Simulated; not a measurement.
# B3C2Y2Si, a composed functional: a self-consistent calculation at fixed positions

Program: an electronic-structure code (development build), plane waves with its own PAW datasets. The cell is a crystal's, with a point defect. It was generated, and needn't be a real material.

## Input

Lengths are in Å, energies in eV and positions fractional. Keys for the starting density, mixing and convergence are left out.

```yaml
crystal:
  lattice:
    - [3.690285, -0.002805, -0.001085]
    - [1.850812, -7.485175, 0.005134]
    - [0.001157, 0.002995, -3.934776]
  atoms:
    - { symbol: B, position: [0.987116, 0.005973, 0.994488] }
    - { symbol: C, position: [0.098523, 0.789897, 0.992041] }
    - { symbol: C, position: [0.885618, 0.207811, 0.00209] }
    - { symbol: B, position: [0.216471, 0.568243, 0.997121] }
    - { symbol: B, position: [0.788431, 0.442069, 0.995602] }
    - { symbol: "Y", position: [0.358006, 0.269638, 0.498241] }
    - { symbol: "Y", position: [0.649265, 0.728558, 0.506268] }
    - { symbol: Si, position: [0.577751, 0.015133, 0.075519] }
kpoints:
  mp_grid: { grid: [5, 3, 5], shift: [0.5, 0.0, 0.5] }
magnetization:
  spin_polarized: false
scf:
  occupations: { method: fermi_dirac }
  lower_state_search: "off"
hamiltonian:
  pseudopotentials: { kind: paw }
  xc: { exchange: r2scan, correlation: pbe }
total_charge: -2
basis:
  ecutwfc: 500
```

## Result

- Free energy: -9304.2762 eV per cell, -1163.0345 eV per atom (its zero depends on the PAW datasets)
- Energy extrapolated to zero smearing: -9304.2323 eV per cell
- Valence electrons: 45
- k-points at the start of the run: 38
- Spin: not polarised

Electrons near each atom are the smooth valence density's integral over a sphere (radii in Å: B 1.15, C 1.06, Y 1.40, Si 1.40). The spheres may overlap, only waves up to 11 Å⁻¹ are summed, and the values aren't ionic charges.

| Atom | Electrons |
|---|---|
| B 1 | 4.09 |
| C 2 | 4.02 |
| C 3 | 4.10 |
| B 4 | 2.90 |
| B 5 | 2.80 |
| Y 6 | 9.16 |
| Y 7 | 9.08 |
| Si 8 | 4.78 |

Long-wave Fourier components of the smooth valence density, as its integral over the cell times exp(-iG·r), in electrons:

| h k l | d, Å | Re | Im |
|---|---|---|---|
| 0 1 0 | 7.484 | 0.48 | -0.26 |
| 0 0 1 | 3.935 | -0.21 | -0.47 |
| 0 2 0 | 3.742 | -11.4 | -0.90 |
| 1 1 0 | 3.584 | -3.69 | 1.54 |
| 1 0 0 | 3.582 | -2.43 | 1.41 |
| 0 1 -1 | 3.485 | 3.65 | 0.72 |
| 0 1 1 | 3.481 | 2.51 | -0.86 |
| 1 2 0 | 2.969 | 5.48 | 0.79 |
| 1 -1 0 | 2.965 | 5.79 | 0.27 |
| 0 2 -1 | 2.714 | 8.81 | 0.14 |
| 0 2 1 | 2.709 | 8.56 | -0.81 |
| 1 1 1 | 2.650 | 11.0 | 0.91 |
| 1 0 1 | 2.650 | 9.86 | 0.91 |
| 1 1 -1 | 2.649 | 10.4 | 0.25 |

This state isn't known to be the ground state.
